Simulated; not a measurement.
# PtO2Ag2, PBE: a self-consistent calculation at fixed positions

Program: an electronic-structure code (development build), plane waves with its own PAW datasets. The cell is a known structure type with other elements put in, at an estimated volume. It was generated, and needn't be a real material.

## Input

Lengths are in Å, energies in eV and positions fractional. Keys for the starting density, mixing and convergence are left out.

```yaml
crystal:
  lattice:
    - [0.0, 2.9969, 0.0]
    - [2.595414, -1.49845, 0.0]
    - [-0.865131, 1.49845, -8.256459]
  atoms:
    - { symbol: Pt, position: [0.0, 0.0, 0.0] }
    - { symbol: O, position: [0.3894, 0.6521, 0.8733] }
    - { symbol: O, position: [0.6106, 0.3479, 0.1267] }
    - { symbol: Ag, position: [0.7911, 0.22333, 0.64113] }
    - { symbol: Ag, position: [0.2089, 0.77667, 0.35887] }
kpoints:
  mp_grid: { grid: [7, 7, 2], shift: [0.0, 0.0, 0.5] }
magnetization:
  spin_polarized: false
scf:
  occupations: { method: fermi_dirac }
  lower_state_search: "off"
hamiltonian:
  pseudopotentials: { kind: paw }
  xc: pbe
basis:
  ecutwfc: 420
```

## Result

- Free energy: -28833.8868 eV per cell, -5766.7774 eV per atom (its zero depends on the PAW datasets)
- Energy extrapolated to zero smearing: -28833.8625 eV per cell
- Valence electrons: 68
- k-points at the start of the run: 49
- Spin: not polarised

Electrons near each atom are the smooth valence density's integral over a sphere (radii in Å: Pt 1.40, O 0.95, Ag 1.40). The spheres may overlap, only waves up to 11 Å⁻¹ are summed, and the values aren't ionic charges.

| Atom | Electrons |
|---|---|
| Pt 1 | 17.68 |
| O 2 | 5.72 |
| O 3 | 5.72 |
| Ag 4 | 18.00 |
| Ag 5 | 18.00 |

Long-wave Fourier components of the smooth valence density, as its integral over the cell times exp(-iG·r), in electrons:

| h k l | d, Å | Re | Im |
|---|---|---|---|
| 0 0 1 | 8.257 | 2.04 | 0.00 |
| 0 0 2 | 4.128 | 7.19 | 0.00 |
| 0 0 3 | 2.752 | 24.8 | 0.00 |
| 0 1 0 | 2.581 | 8.42 | 0.00 |
| 1 0 0 | 2.581 | 8.92 | 0.00 |
| 1 -1 1 | 2.581 | 8.92 | 0.00 |
| 0 1 -1 | 2.540 | -8.67 | 0.00 |
| 1 0 1 | 2.540 | -11.5 | 0.00 |
| 1 -1 0 | 2.540 | -11.5 | 0.00 |
| 0 1 1 | 2.394 | 14.8 | 0.00 |
| 1 0 -1 | 2.394 | 13.3 | 0.00 |
| 1 -1 2 | 2.394 | 13.3 | 0.00 |
| 0 1 -2 | 2.299 | 32.4 | 0.00 |
| 1 0 2 | 2.299 | 30.5 | 0.00 |

This state isn't known to be the ground state.
